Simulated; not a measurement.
# Cr4Pt4, revPBE with spin-orbit coupling: a self-consistent calculation at fixed positions

Program: an electronic-structure code (development build), plane waves with its own PAW datasets. The cell is a known structure type with other elements put in, then strained and with its atoms displaced. It was generated, and needn't be a real material.

## Input

Lengths are in Å, energies in eV and positions fractional. Keys for the starting density, mixing and convergence are left out.

```yaml
crystal:
  lattice:
    - [5.794851, -0.012379, 0.006501]
    - [-0.011422, 5.30966, 0.076359]
    - [0.003642, 0.046366, 3.226186]
  atoms:
    - { symbol: Cr, position: [0.164905, 0.029245, 0.260318], spin: 3, spin_axis: [0.00113, 0.01437, 0.9999] }
    - { symbol: Cr, position: [0.79011, 0.985664, 0.808713], spin: 3, spin_axis: [0.00113, 0.01437, 0.9999] }
    - { symbol: Cr, position: [0.690647, 0.493746, 0.7841], spin: 3, spin_axis: [0.00113, 0.01437, 0.9999] }
    - { symbol: Cr, position: [0.294364, 0.51725, 0.23213], spin: 3, spin_axis: [0.00113, 0.01437, 0.9999] }
    - { symbol: Pt, position: [0.575935, 0.20141, 0.225388] }
    - { symbol: Pt, position: [0.421601, 0.80618, 0.820365] }
    - { symbol: Pt, position: [0.07847, 0.295812, 0.71369] }
    - { symbol: Pt, position: [0.900061, 0.691294, 0.255753] }
kpoints:
  mp_grid: { grid: [3, 4, 6], shift: [0.5, 0.0, 0.5] }
magnetization:
  noncollinear: true
  spin_orbit: true
scf:
  occupations: { method: methfessel_paxton, width: 0.1786 }
hamiltonian:
  pseudopotentials: { kind: paw_fr }
  xc: revpbe
basis:
  ecutwfc: 420
```

## Result

- Free energy: -63784.3690 eV per cell, -7973.0461 eV per atom (its zero depends on the PAW datasets)
- Energy extrapolated to zero smearing: -63784.3692 eV per cell
- Valence electrons: 128
- k-points at the start of the run: 72
- Spin: spinor wavefunctions
- Total spin moment of the cell: about (-0.1, 0.4, 0.0) μB

Electrons near each atom are the smooth valence density's integral over a sphere (radii in Å: Cr 1.40, Pt 1.40). The spheres may overlap, only waves up to 11 Å⁻¹ are summed, and the values aren't ionic charges. The spin moments are the program's own, under a smooth weight round each atom that overlaps its neighbours', so an atom can show some of a neighbour's spin and they needn't add up to the total.

| Atom | Electrons | Spin moment (x, y, z), μB |
|---|---|---|
| Cr 1 | 14.75 | -0.18, -1.13, -0.09 |
| Cr 2 | 14.93 | -0.35, -1.15, -0.20 |
| Cr 3 | 14.94 | 0.13, 1.26, -0.01 |
| Cr 4 | 14.75 | 0.28, 1.39, 0.29 |
| Pt 5 | 17.75 | 0.01, 0.06, 0.00 |
| Pt 6 | 17.73 | 0.01, 0.08, 0.01 |
| Pt 7 | 17.84 | -0.01, -0.06, 0.00 |
| Pt 8 | 17.78 | -0.02, -0.04, -0.01 |

Long-wave Fourier components of the smooth valence density, as the integral over the cell of the density times exp(-iG·r), in electrons:

| h k l | d, Å | Re | Im |
|---|---|---|---|
| 1 0 0 | 5.795 | 0.25 | 2.53 |
| 0 1 0 | 5.308 | -0.15 | -0.91 |
| 1 -1 0 | 3.923 | 3.23 | 2.08 |
| 1 1 0 | 3.906 | -2.20 | -1.64 |
| 0 0 1 | 3.225 | 9.87 | -2.06 |
| 2 0 0 | 2.897 | -6.27 | -3.60 |
| 1 0 1 | 2.821 | -21.1 | 2.12 |
| 1 0 -1 | 2.815 | 5.04 | 5.92 |
| 0 1 1 | 2.792 | 2.16 | 5.50 |
| 0 1 -1 | 2.722 | 2.75 | 4.11 |
| 0 2 0 | 2.654 | 3.30 | -3.28 |
| 2 -1 0 | 2.548 | 34.8 | 0.42 |
| 2 1 0 | 2.539 | -29.0 | -5.39 |
| 1 -1 -1 | 2.516 | 23.6 | 4.25 |

This state isn't known to be the ground state.
